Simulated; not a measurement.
# Lu6Cd2I4, r2SCAN: a self-consistent calculation at fixed positions

Program: an electronic-structure code (development build), plane waves with its own PAW datasets. The cell is a stack of two films. It was generated, and needn't be a real material.

## Input

Lengths are in Å, energies in eV and positions fractional. Keys for the starting density, mixing and convergence are left out.

```yaml
crystal:
  lattice:
    - [3.967149, 0.044526, -0.000476]
    - [2.022134, 3.400853, 0.034964]
    - [-0.003767, 0.321497, 30.797893]
  atoms:
    - { symbol: Lu, position: [0.813864, 0.10891, 0.035698] }
    - { symbol: Lu, position: [0.878751, 0.149928, 0.181609] }
    - { symbol: Lu, position: [0.853665, 0.118361, 0.343632] }
    - { symbol: Lu, position: [0.210385, 0.387741, 0.109564] }
    - { symbol: Lu, position: [0.164714, 0.363292, 0.273074] }
    - { symbol: Lu, position: [0.186698, 0.410483, 0.41227] }
    - { symbol: Cd, position: [0.512571, 0.384034, 0.595968] }
    - { symbol: Cd, position: [0.699723, 0.466521, 0.858201] }
    - { symbol: I, position: [0.871096, 0.684981, 0.649099] }
    - { symbol: I, position: [0.950271, 0.702868, 0.924586] }
    - { symbol: I, position: [0.201931, 0.090262, 0.534457] }
    - { symbol: I, position: [0.300906, 0.200104, 0.781296] }
kpoints:
  mp_grid: { grid: [5, 5, 1], shift: [0.5, 0.5, 0.5] }
magnetization:
  spin_polarized: false
scf:
  occupations: { method: fermi_dirac }
  lower_state_search: "off"
hamiltonian:
  pseudopotentials: { kind: paw }
  xc: r2scan
basis:
  ecutwfc: 500
```

## Result

- Free energy: -135110.1060 eV per cell, -11259.1755 eV per atom (its zero depends on the PAW datasets)
- Energy extrapolated to zero smearing: -135109.9425 eV per cell
- Valence electrons: 258
- k-points at the start of the run: 13
- Spin: not polarised

Electrons near each atom are the smooth valence density's integral over a sphere (radii in Å: Lu 1.40, Cd 1.40, I 1.40). The spheres may overlap, only waves up to 11 Å⁻¹ are summed, and the values aren't ionic charges.

| Atom | Electrons |
|---|---|
| Lu 1 | 22.70 |
| Lu 2 | 22.75 |
| Lu 3 | 22.93 |
| Lu 4 | 22.87 |
| Lu 5 | 22.77 |
| Lu 6 | 22.75 |
| Cd 7 | 18.74 |
| Cd 8 | 18.55 |
| I 9 | 15.19 |
| I 10 | 15.13 |
| I 11 | 15.15 |
| I 12 | 15.04 |

Long-wave Fourier components of the smooth valence density, as its integral over the cell times exp(-iG·r), in electrons:

| h k l | d, Å | Re | Im |
|---|---|---|---|
| 0 0 1 | 30.793 | 3.19 | -34.0 |
| 0 0 2 | 15.396 | -3.79 | -3.83 |
| 0 0 3 | 10.264 | 3.18 | 8.54 |
| 0 0 4 | 7.698 | -48.7 | -34.0 |
| 0 0 5 | 6.159 | 16.8 | -2.40 |
| 0 0 6 | 5.132 | -13.2 | -3.57 |
| 0 0 7 | 4.399 | -0.29 | -10.7 |
| 0 0 8 | 3.849 | -2.68 | -44.1 |
| 1 1 0 | 3.455 | -8.08 | 31.5 |
| 1 1 1 | 3.437 | 30.1 | -5.32 |
| 1 1 -1 | 3.429 | -3.49 | 16.0 |
| 0 0 9 | 3.421 | -4.50 | 12.5 |
| 1 0 0 | 3.387 | 51.5 | -1.12 |
| 1 1 2 | 3.378 | 23.5 | 2.58 |

This state isn't known to be the ground state.
